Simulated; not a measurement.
# GdRh3B, a composed functional: a self-consistent calculation at fixed positions

Program: an electronic-structure code (development build), plane waves with its own PAW datasets. The cell is a known structure type with other elements put in, at an estimated volume. It was generated, and needn't be a real material.

## Input

Lengths are in Å, energies in eV and positions fractional. Keys for the starting density, mixing and convergence are left out.

```yaml
crystal:
  lattice:
    - [4.157453, 0.0, 0.0]
    - [0.0, 4.157453, 0.0]
    - [0.0, 0.0, 4.157453]
  atoms:
    - { symbol: Gd, position: [0.0, 0.0, 0.0] }
    - { symbol: Rh, position: [0.0, 0.5, 0.5] }
    - { symbol: Rh, position: [0.5, 0.0, 0.5] }
    - { symbol: Rh, position: [0.5, 0.5, 0.0] }
    - { symbol: B, position: [0.5, 0.5, 0.5] }
kpoints:
  mp_grid: { grid: [3, 3, 3], shift: [0, 0, 0] }
magnetization:
  spin_polarized: false
scf:
  occupations: { method: fermi_dirac }
hamiltonian:
  pseudopotentials: { kind: paw }
  xc:
    exchange: pbe
    correlation: pbe
    exx: { coeff: 0.146, omega: 0.203 }
basis:
  ecutwfc: 420
```

## Result

The hybrid ran on the mesh above. Its free energy and density were then corrected to a 4×4×4 mesh, by adding the change that a PBE run showed between the two meshes.

- Free energy: -28696.2452 eV per cell, -5739.2490 eV per atom (its zero depends on the PAW datasets)
- Valence electrons: 72
- Spin: not polarised

Electrons near each atom are the smooth valence density's integral over a sphere (radii in Å: Gd 1.40, Rh 1.40, B 1.15). The spheres may overlap, only waves up to 11 Å⁻¹ are summed, and the values aren't ionic charges.

| Atom | Electrons |
|---|---|
| Gd 1 | 15.96 |
| Rh 2 | 16.54 |
| Rh 3 | 16.54 |
| Rh 4 | 16.54 |
| B 5 | 3.48 |

Long-wave Fourier components of the smooth valence density, as its integral over the cell times exp(-iG·r), in electrons:

| h k l | d, Å | Re | Im |
|---|---|---|---|
| 0 0 1 | 4.157 | -2.02 | 0.00 |
| 0 1 0 | 4.157 | -2.01 | 0.00 |
| 1 0 0 | 4.157 | -2.02 | 0.00 |
| 0 1 1 | 2.940 | 1.05 | 0.00 |
| 0 1 -1 | 2.940 | 1.05 | 0.00 |
| 1 0 1 | 2.940 | 1.05 | 0.00 |
| 1 0 -1 | 2.940 | 1.05 | 0.00 |
| 1 1 0 | 2.940 | 1.05 | 0.00 |
| 1 -1 0 | 2.940 | 1.05 | 0.00 |
| 1 1 1 | 2.400 | 33.1 | 0.00 |
| 1 1 -1 | 2.400 | 33.1 | 0.00 |
| 1 -1 1 | 2.400 | 33.1 | 0.00 |
| 1 -1 -1 | 2.400 | 33.1 | 0.00 |
| 0 0 2 | 2.079 | 28.6 | 0.00 |

This state isn't known to be the ground state.
